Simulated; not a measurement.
# Sb4Mo4Ru4, PBE: a self-consistent calculation at fixed positions

Program: an electronic-structure code (development build), plane waves with its own PAW datasets. The cell is a known structure type with other elements put in, then strained and with its atoms displaced. It was generated, and needn't be a real material.

## Input

Lengths are in Å, energies in eV and positions fractional. Keys for the starting density, mixing and convergence are left out.

```yaml
crystal:
  lattice:
    - [6.457919, 0.07713, 0.014255]
    - [0.049245, 4.087117, 0.010266]
    - [0.016401, 0.0185, 7.403582]
  atoms:
    - { symbol: Sb, position: [0.754297, 0.26169, 0.376361] }
    - { symbol: Sb, position: [0.74426, 0.760007, 0.888387] }
    - { symbol: Sb, position: [0.255442, 0.255979, 0.119247] }
    - { symbol: Sb, position: [0.248098, 0.746835, 0.622358] }
    - { symbol: Mo, position: [0.018671, 0.253913, 0.83382] }
    - { symbol: Mo, position: [0.484642, 0.756154, 0.326039] }
    - { symbol: Mo, position: [0.534808, 0.249325, 0.665353] }
    - { symbol: Mo, position: [0.958723, 0.743435, 0.165548] }
    - { symbol: Ru, position: [0.141581, 0.25758, 0.432587] }
    - { symbol: Ru, position: [0.370673, 0.757048, 0.935674] }
    - { symbol: Ru, position: [0.639851, 0.250984, 0.067731] }
    - { symbol: Ru, position: [0.858054, 0.763457, 0.568388] }
kpoints:
  mp_grid: { grid: [3, 5, 3], shift: [0.5, 0.5, 0.0] }
magnetization:
  spin_polarized: false
scf:
  occupations: { method: fermi_dirac }
  lower_state_search: "off"
hamiltonian:
  pseudopotentials: { kind: paw }
  xc: pbe
basis:
  ecutwfc: 420
```

## Result

- Free energy: -69272.5207 eV per cell, -5772.7101 eV per atom (its zero depends on the PAW datasets)
- Energy extrapolated to zero smearing: -69272.3384 eV per cell
- Valence electrons: 180
- k-points at the start of the run: 23
- Spin: not polarised

Electrons near each atom are the smooth valence density's integral over a sphere (radii in Å: Sb 1.40, Mo 1.40, Ru 1.40). The spheres may overlap, only waves up to 11 Å⁻¹ are summed, and the values aren't ionic charges.

| Atom | Electrons |
|---|---|
| Sb 1 | 13.85 |
| Sb 2 | 13.92 |
| Sb 3 | 13.77 |
| Sb 4 | 13.71 |
| Mo 5 | 12.61 |
| Mo 6 | 12.62 |
| Mo 7 | 12.62 |
| Mo 8 | 12.68 |
| Ru 9 | 15.50 |
| Ru 10 | 15.58 |
| Ru 11 | 15.65 |
| Ru 12 | 15.49 |

Long-wave Fourier components of the smooth valence density, as its integral over the cell times exp(-iG·r), in electrons:

| h k l | d, Å | Re | Im |
|---|---|---|---|
| 0 0 1 | 7.404 | 1.53 | -1.08 |
| 1 0 0 | 6.457 | -1.52 | 3.81 |
| 1 0 1 | 4.877 | -9.65 | 1.52 |
| 1 0 -1 | 4.856 | -11.4 | 0.41 |
| 0 1 0 | 4.086 | -0.07 | -0.03 |
| 0 0 2 | 3.702 | 14.5 | -1.10 |
| 0 1 1 | 3.585 | -13.9 | 2.62 |
| 0 1 -1 | 3.570 | 14.7 | -0.89 |
| 1 1 0 | 3.491 | -2.19 | -0.04 |
| 1 -1 0 | 3.416 | 0.13 | 2.21 |
| 2 0 0 | 3.228 | -13.4 | 0.68 |
| 1 0 2 | 3.217 | -8.88 | 0.16 |
| 1 0 -2 | 3.205 | 8.74 | -0.63 |
| 1 1 1 | 3.166 | -3.06 | 1.27 |

This state isn't known to be the ground state.
